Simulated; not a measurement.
# PbCrO3, a composed functional: a self-consistent calculation at fixed positions

Program: an electronic-structure code (development build), plane waves with its own PAW datasets. The cell is a known structure type with other elements put in, at an estimated volume. It was generated, and needn't be a real material.

## Input

Lengths are in Å, energies in eV and positions fractional. Keys for the starting density, mixing and convergence are left out.

```yaml
crystal:
  lattice:
    - [3.83677915, 0.0, 0.0]
    - [0.0, 3.83677915, 0.0]
    - [0.0, 0.0, 4.01427813]
  atoms:
    - { symbol: Pb, position: [0.0, 0.0, 0.0] }
    - { symbol: Cr, position: [0.5, 0.5, 0.5325] }
    - { symbol: O, position: [0.5, 0.5, 0.096] }
    - { symbol: O, position: [0.5, 0.0, 0.596] }
    - { symbol: O, position: [0.0, 0.5, 0.596] }
kpoints:
  mp_grid: { grid: [5, 5, 5], shift: [0.0, 0.0, 0.5] }
magnetization:
  spin_polarized: false
scf:
  occupations: { method: fermi_dirac }
  lower_state_search: "off"
hamiltonian:
  pseudopotentials: { kind: paw }
  xc: { exchange: { b88: 0.32, rpw86: 0.68 }, correlation: pbe }
basis:
  ecutwfc: 420
```

## Result

- Free energy: -17087.9986 eV per cell, -3417.5997 eV per atom (its zero depends on the PAW datasets)
- Energy extrapolated to zero smearing: -17087.9265 eV per cell
- Valence electrons: 46
- k-points at the start of the run: 18
- Spin: not polarised

Electrons near each atom are the smooth valence density's integral over a sphere (radii in Å: Pb 1.40, Cr 1.40, O 0.95). The spheres may overlap, only waves up to 11 Å⁻¹ are summed, and the values aren't ionic charges.

| Atom | Electrons |
|---|---|
| Pb 1 | 11.84 |
| Cr 2 | 14.60 |
| O 3 | 5.68 |
| O 4 | 5.69 |
| O 5 | 5.69 |

Long-wave Fourier components of the smooth valence density, as the integral over the cell of the density times exp(-iG·r), in electrons:

| h k l | d, Å | Re | Im |
|---|---|---|---|
| 0 0 1 | 4.014 | -5.37 | 5.05 |
| 0 1 0 | 3.837 | -6.42 | 0.00 |
| 1 0 0 | 3.837 | -6.42 | 0.00 |
| 0 1 1 | 2.774 | 11.9 | 0.63 |
| 0 1 -1 | 2.774 | 11.9 | -0.63 |
| 1 0 1 | 2.774 | 11.9 | 0.63 |
| 1 0 -1 | 2.774 | 11.9 | -0.63 |
| 1 1 0 | 2.713 | 11.1 | 0.00 |
| 1 -1 0 | 2.713 | 11.1 | 0.00 |
| 1 1 1 | 2.248 | 6.61 | -4.52 |
| 1 1 -1 | 2.248 | 6.61 | 4.52 |
| 1 -1 1 | 2.248 | 6.61 | -4.52 |
| 1 -1 -1 | 2.248 | 6.61 | 4.52 |
| 0 0 2 | 2.007 | 13.6 | -11.2 |

This state isn't known to be the ground state. Spin polarisation was switched off, and a magnetic state may lie much lower.
